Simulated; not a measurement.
# Sn3Lu, a composed functional: a self-consistent calculation at fixed positions

Program: an electronic-structure code (development build), plane waves with its own PAW datasets. The cell is a known structure type with other elements put in, at an estimated volume. It was generated, and needn't be a real material.

## Input

Lengths are in Å, energies in eV and positions fractional. Keys for the starting density, mixing and convergence are left out.

```yaml
crystal:
  lattice:
    - [4.646003, 0.0, 0.0]
    - [0.0, 4.646003, 0.0]
    - [0.0, 0.0, 4.646003]
  atoms:
    - { symbol: Sn, position: [0.0, 0.5, 0.5] }
    - { symbol: Sn, position: [0.5, 0.0, 0.5] }
    - { symbol: Sn, position: [0.5, 0.5, 0.0] }
    - { symbol: Lu, position: [0.0, 0.0, 0.0] }
kpoints:
  mp_grid: { grid: [4, 4, 4], shift: [0.0, 0.0, 0.0] }
magnetization:
  spin_polarized: false
scf:
  occupations: { method: cold, width: 0.0132 }
  lower_state_search: "off"
hamiltonian:
  pseudopotentials: { kind: paw }
  xc: { exchange: r2scan, correlation: pbesol }
basis:
  ecutwfc: 500
```

## Result

- Free energy: -32899.4634 eV per cell, -8224.8658 eV per atom (its zero depends on the PAW datasets)
- Energy extrapolated to zero smearing: -32899.4634 eV per cell
- Valence electrons: 67
- k-points at the start of the run: 10
- Spin: not polarised

Electrons near each atom are the smooth valence density's integral over a sphere (radii in Å: Sn 1.40, Lu 1.40). The spheres may overlap, only waves up to 11 Å⁻¹ are summed, and the values aren't ionic charges.

| Atom | Electrons |
|---|---|
| Sn 1 | 12.23 |
| Sn 2 | 12.23 |
| Sn 3 | 12.23 |
| Lu 4 | 22.80 |

Long-wave Fourier components of the smooth valence density, as its integral over the cell times exp(-iG·r), in electrons:

| h k l | d, Å | Re | Im |
|---|---|---|---|
| 0 0 1 | 4.646 | 9.95 | 0.00 |
| 0 1 0 | 4.646 | 9.95 | 0.00 |
| 1 0 0 | 4.646 | 9.95 | 0.00 |
| 0 1 1 | 3.285 | 9.14 | 0.00 |
| 0 1 -1 | 3.285 | 9.14 | 0.00 |
| 1 0 1 | 3.285 | 9.14 | 0.00 |
| 1 0 -1 | 3.285 | 9.14 | 0.00 |
| 1 1 0 | 3.285 | 9.14 | 0.00 |
| 1 -1 0 | 3.285 | 9.14 | 0.00 |
| 1 1 1 | 2.682 | 38.0 | 0.00 |
| 1 1 -1 | 2.682 | 38.0 | 0.00 |
| 1 -1 1 | 2.682 | 38.0 | 0.00 |
| 1 -1 -1 | 2.682 | 38.0 | 0.00 |
| 0 0 2 | 2.323 | 33.2 | 0.00 |

This state isn't known to be the ground state.
